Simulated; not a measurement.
# I6K2Pt, r2SCAN: a self-consistent calculation at fixed positions

Program: an electronic-structure code (development build), plane waves with its own PAW datasets. The cell is a known structure type with other elements put in, at an estimated volume. It was generated, and needn't be a real material.

## Input

Lengths are in Å, energies in eV and positions fractional. Keys for the starting density, mixing and convergence are left out.

```yaml
crystal:
  lattice:
    - [0.0, 5.430648, 5.430648]
    - [5.430648, 0.0, 5.430648]
    - [5.430648, 5.430648, 0.0]
  atoms:
    - { symbol: I, position: [0.2392, 0.2392, 0.7608] }
    - { symbol: I, position: [0.7608, 0.7608, 0.2392] }
    - { symbol: I, position: [0.7608, 0.2392, 0.2392] }
    - { symbol: I, position: [0.2392, 0.7608, 0.7608] }
    - { symbol: I, position: [0.2392, 0.7608, 0.2392] }
    - { symbol: I, position: [0.7608, 0.2392, 0.7608] }
    - { symbol: K, position: [0.25, 0.25, 0.25] }
    - { symbol: K, position: [0.75, 0.75, 0.75] }
    - { symbol: Pt, position: [0.0, 0.0, 0.0] }
kpoints:
  mp_grid: { grid: [3, 3, 3], shift: [0.0, 0.0, 0.0] }
magnetization:
  spin_polarized: false
scf:
  occupations: { method: fermi_dirac }
  lower_state_search: "off"
hamiltonian:
  pseudopotentials: { kind: paw }
  xc: r2scan
basis:
  ecutwfc: 500
```

## Result

- Free energy: -60797.3323 eV per cell, -6755.2591 eV per atom (its zero depends on the PAW datasets)
- Energy extrapolated to zero smearing: -60797.3284 eV per cell
- Valence electrons: 138
- k-points at the start of the run: 4
- Spin: not polarised

Electrons near each atom are the smooth valence density's integral over a sphere (radii in Å: I 1.40, K 1.40, Pt 1.40). The spheres may overlap, only waves up to 11 Å⁻¹ are summed, and the values aren't ionic charges.

| Atom | Electrons |
|---|---|
| I 1 | 15.15 |
| I 2 | 15.15 |
| I 3 | 15.15 |
| I 4 | 15.15 |
| I 5 | 15.15 |
| I 6 | 15.15 |
| K 7 | 7.80 |
| K 8 | 7.80 |
| Pt 9 | 17.21 |

Long-wave Fourier components of the smooth valence density, as its integral over the cell times exp(-iG·r), in electrons:

| h k l | d, Å | Re | Im |
|---|---|---|---|
| 0 1 0 | 6.271 | 21.9 | 0.00 |
| 1 0 0 | 6.271 | 21.9 | 0.00 |
| 1 1 1 | 6.271 | 21.9 | 0.00 |
| 0 0 1 | 6.271 | 21.9 | 0.00 |
| 0 1 1 | 5.431 | 29.4 | 0.00 |
| 1 0 1 | 5.431 | 29.4 | 0.00 |
| 1 1 0 | 5.431 | 29.4 | 0.00 |
| 1 -1 0 | 3.840 | 0.96 | 0.00 |
| 0 1 -1 | 3.840 | 0.96 | 0.00 |
| 1 0 -1 | 3.840 | 0.96 | 0.00 |
| 1 1 2 | 3.840 | 0.96 | 0.00 |
| 1 2 1 | 3.840 | 0.96 | 0.00 |
| 2 1 1 | 3.840 | 0.96 | 0.00 |
| 0 2 1 | 3.275 | 10.3 | 0.00 |

This state isn't known to be the ground state.
